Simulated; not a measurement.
# F6AgMnAu, a composed functional: a self-consistent calculation at fixed positions

Program: an electronic-structure code (development build), plane waves with its own PAW datasets. The cell is a crystal's, with a point defect. It was generated, and needn't be a real material.

## Input

Lengths are in Å, energies in eV and positions fractional. Keys for the starting density, mixing and convergence are left out.

```yaml
crystal:
  lattice:
    - [5.578661, -0.046575, -0.146875]
    - [-2.829666, 4.660044, 0.038167]
    - [-0.109981, -3.12912, 4.87155]
  atoms:
    - { symbol: F, position: [0.259635, 0.942164, 0.750864] }
    - { symbol: F, position: [0.85586, 0.0921, 0.777091] }
    - { symbol: F, position: [0.716349, 0.517704, 0.745422] }
    - { symbol: F, position: [0.75291, 0.160304, 0.3092] }
    - { symbol: F, position: [0.12721, 0.927729, 0.237509] }
    - { symbol: F, position: [0.369117, 0.504144, 0.233721] }
    - { symbol: Ag, position: [0.979031, 0.994033, 0.980672] }
    - { symbol: Mn, position: [0.497597, 0.027601, 0.539285] }
    - { symbol: Au, position: [0.25864, 0.413952, 0.610334] }
kpoints:
  mp_grid: { grid: [4, 5, 4], shift: [0.0, 0.5, 0.5] }
magnetization:
  spin_polarized: false
scf:
  occupations: { method: fermi_dirac }
  lower_state_search: "off"
hamiltonian:
  pseudopotentials: { kind: paw }
  xc: { exchange: r2scan, correlation: pbesol }
basis:
  ecutwfc: 500
```

## Result

- Free energy: -29557.0133 eV per cell, -3284.1126 eV per atom (its zero depends on the PAW datasets)
- Energy extrapolated to zero smearing: -29556.8768 eV per cell
- Valence electrons: 95
- k-points at the start of the run: 40
- Spin: not polarised

Electrons near each atom are the smooth valence density's integral over a sphere (radii in Å: F 0.96, Ag 1.40, Mn 1.40, Au 1.40). The spheres may overlap, only waves up to 11 Å⁻¹ are summed, and the values aren't ionic charges.

| Atom | Electrons |
|---|---|
| F 1 | 6.76 |
| F 2 | 6.86 |
| F 3 | 6.84 |
| F 4 | 6.69 |
| F 5 | 6.76 |
| F 6 | 6.69 |
| Ag 7 | 19.07 |
| Mn 8 | 14.47 |
| Au 9 | 17.61 |

Long-wave Fourier components of the smooth valence density, as its integral over the cell times exp(-iG·r), in electrons:

| h k l | d, Å | Re | Im |
|---|---|---|---|
| 0 0 1 | 4.842 | -8.63 | 15.1 |
| 1 -1 0 | 4.623 | 12.7 | 8.50 |
| 0 1 -1 | 4.437 | 9.37 | 11.2 |
| 1 0 0 | 4.434 | 4.54 | -11.1 |
| 1 0 -1 | 4.072 | 25.7 | 10.4 |
| 1 -1 1 | 3.942 | 22.0 | -2.76 |
| 0 1 0 | 3.880 | 21.1 | -11.5 |
| 1 -1 -1 | 2.955 | 18.3 | -6.59 |
| 0 1 -2 | 2.881 | 15.3 | -13.0 |
| 1 0 1 | 2.809 | 22.6 | 8.37 |
| 2 -1 0 | 2.786 | 21.1 | -7.61 |
| 1 -2 1 | 2.723 | 15.9 | 1.18 |
| 1 1 -1 | 2.683 | 18.0 | 2.66 |
| 1 0 -2 | 2.540 | 16.5 | -9.52 |

This state isn't known to be the ground state.
